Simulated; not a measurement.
# O6F2K6C2, r2SCAN: a self-consistent calculation at fixed positions

Program: an electronic-structure code (development build), plane waves with its own PAW datasets. The cell is a slab in vacuum. It was generated, and needn't be a real material.

## Input

Lengths are in Å, energies in eV and positions fractional. Keys for the starting density, mixing and convergence are left out.

```yaml
crystal:
  lattice:
    - [6.994123, 0.0, 0.0]
    - [0.073824, -7.681212, 0.0]
    - [0.0, 0.0, 15.862259]
  atoms:
    - { symbol: O, position: [0.983555, 0.314525, 0.041725] }
    - { symbol: O, position: [0.787979, 0.308582, 0.156654] }
    - { symbol: O, position: [0.88762, 0.570275, 0.096967] }
    - { symbol: O, position: [0.285436, 0.981196, 0.154293] }
    - { symbol: O, position: [0.473852, 0.989135, 0.043873] }
    - { symbol: O, position: [0.382905, 0.724402, 0.099186] }
    - { symbol: F, position: [0.348757, 0.389595, 0.266199] }
    - { symbol: F, position: [0.858851, 0.891885, 0.264779] }
    - { symbol: K, position: [0.633319, 0.612208, 0.24292] }
    - { symbol: K, position: [0.562066, 0.103961, 0.285551] }
    - { symbol: K, position: [0.886687, 0.965341, 0.102454] }
    - { symbol: K, position: [0.065446, 0.172508, 0.285272] }
    - { symbol: K, position: [0.144232, 0.676295, 0.239465] }
    - { symbol: K, position: [0.386316, 0.330384, 0.097331] }
    - { symbol: C, position: [0.881538, 0.400612, 0.098804] }
    - { symbol: C, position: [0.382255, 0.897867, 0.102793] }
kpoints:
  mp_grid: { grid: [3, 3, 1], shift: [0.5, 0.0, 0.0] }
magnetization:
  spin_polarized: false
scf:
  occupations: { method: fermi_dirac }
  lower_state_search: "off"
hamiltonian:
  pseudopotentials: { kind: paw }
  xc: r2scan
basis:
  ecutwfc: 500
```

## Result

- Free energy: -14796.9471 eV per cell, -924.8092 eV per atom (its zero depends on the PAW datasets)
- Energy extrapolated to zero smearing: -14796.8940 eV per cell
- Valence electrons: 112
- k-points at the start of the run: 5
- Spin: not polarised

Electrons near each atom are the smooth valence density's integral over a sphere (radii in Å: O 0.95, F 0.96, K 1.40, C 1.06). The spheres may overlap, only waves up to 11 Å⁻¹ are summed, and the values aren't ionic charges.

| Atom | Electrons |
|---|---|
| O 1 | 5.85 |
| O 2 | 5.88 |
| O 3 | 5.89 |
| O 4 | 6.04 |
| O 5 | 5.84 |
| O 6 | 5.86 |
| F 7 | 6.71 |
| F 8 | 6.71 |
| K 9 | 7.83 |
| K 10 | 7.81 |
| K 11 | 7.81 |
| K 12 | 7.82 |
| K 13 | 7.84 |
| K 14 | 7.81 |
| C 15 | 5.57 |
| C 16 | 5.83 |

Long-wave Fourier components of the smooth valence density, as the integral over the cell of the density times exp(-iG·r), in electrons:

| h k l | d, Å | Re | Im |
|---|---|---|---|
| 0 0 1 | 15.862 | 44.8 | -82.9 |
| 0 0 2 | 7.931 | -27.0 | -42.6 |
| 0 1 0 | 7.681 | 5.27 | -6.22 |
| 1 0 0 | 6.994 | 0.14 | -1.27 |
| 0 1 1 | 6.913 | -1.91 | -4.69 |
| 0 1 -1 | 6.913 | 3.38 | 1.42 |
| 1 0 1 | 6.399 | -0.58 | -0.63 |
| 1 0 -1 | 6.399 | 1.09 | -0.55 |
| 0 1 2 | 5.518 | 3.11 | -1.05 |
| 0 1 -2 | 5.518 | -1.90 | -4.47 |
| 0 0 3 | 5.287 | -2.51 | -2.39 |
| 1 0 2 | 5.246 | -0.38 | -0.20 |
| 1 0 -2 | 5.246 | 0.46 | 0.37 |
| 1 1 0 | 5.196 | -2.87 | -1.98 |

This state isn't known to be the ground state.
